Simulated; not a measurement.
# ZnPbEu2, PBE: a self-consistent calculation at fixed positions

Program: an electronic-structure code (development build), plane waves with its own PAW datasets. The cell is a known structure type with other elements put in, then strained and with its atoms displaced. It was generated, and needn't be a real material.

## Input

Lengths are in Å, energies in eV and positions fractional. Keys for the starting density, mixing and convergence are left out.

```yaml
crystal:
  lattice:
    - [-0.270139, 4.056397, 3.994637]
    - [3.872562, -0.172601, 3.897099]
    - [3.857956, 3.944253, -0.157995]
  atoms:
    - { symbol: Zn, position: [0.044293, 0.080212, 0.93711] }
    - { symbol: Pb, position: [0.569757, 0.545077, 0.403285] }
    - { symbol: Eu, position: [0.279927, 0.30688, 0.232624] }
    - { symbol: Eu, position: [0.836232, 0.650098, 0.75683] }
kpoints:
  mp_grid: { grid: [4, 4, 4], shift: [0.0, 0.5, 0.5] }
magnetization:
  spin_polarized: true
scf:
  occupations: { method: gaussian, width: 0.0692 }
hamiltonian:
  pseudopotentials: { kind: paw }
  xc: pbe
basis:
  ecutwfc: 420
```

## Result

- Free energy: -32759.1490 eV per cell, -8189.7872 eV per atom (its zero depends on the PAW datasets)
- Energy extrapolated to zero smearing: -32759.1472 eV per cell
- Valence electrons: 60
- k-points at the start of the run: 32
- Spin: collinear
- Total spin moment of the cell: about 14.0 μB

Electrons near each atom are the smooth valence density's integral over a sphere (radii in Å: Zn 1.40, Pb 1.40, Eu 1.40). The spheres may overlap, only waves up to 11 Å⁻¹ are summed, and the values aren't ionic charges. The spin moments are the program's own, from other spheres that don't overlap.

| Atom | Electrons | Spin moment, μB |
|---|---|---|
| Zn 1 | 11.06 | 0.02 |
| Pb 2 | 12.14 | -0.06 |
| Eu 3 | 14.78 | 6.80 |
| Eu 4 | 14.85 | 6.68 |

Long-wave Fourier components of the smooth valence density, as its integral over the cell times exp(-iG·r), in electrons:

| h k l | d, Å | Re | Im |
|---|---|---|---|
| 1 0 0 | 4.845 | 4.43 | 0.13 |
| 0 1 0 | 4.688 | -13.5 | -3.66 |
| 0 0 1 | 4.670 | 2.64 | -2.06 |
| 1 1 1 | 4.428 | 4.94 | -3.81 |
| 1 0 1 | 4.079 | -2.74 | 10.5 |
| 1 1 0 | 4.018 | -8.01 | -8.11 |
| 0 1 1 | 3.987 | -2.70 | -1.63 |
| 1 -1 0 | 2.958 | 28.6 | -6.43 |
| 1 0 -1 | 2.926 | 27.5 | -18.8 |
| 0 1 -1 | 2.889 | 25.3 | -10.5 |
| 2 1 1 | 2.837 | 27.9 | -18.5 |
| 1 1 2 | 2.755 | 31.4 | 0.35 |
| 1 2 1 | 2.743 | 24.5 | -9.61 |
| 2 0 1 | 2.503 | -3.51 | 4.77 |

This state isn't known to be the ground state.
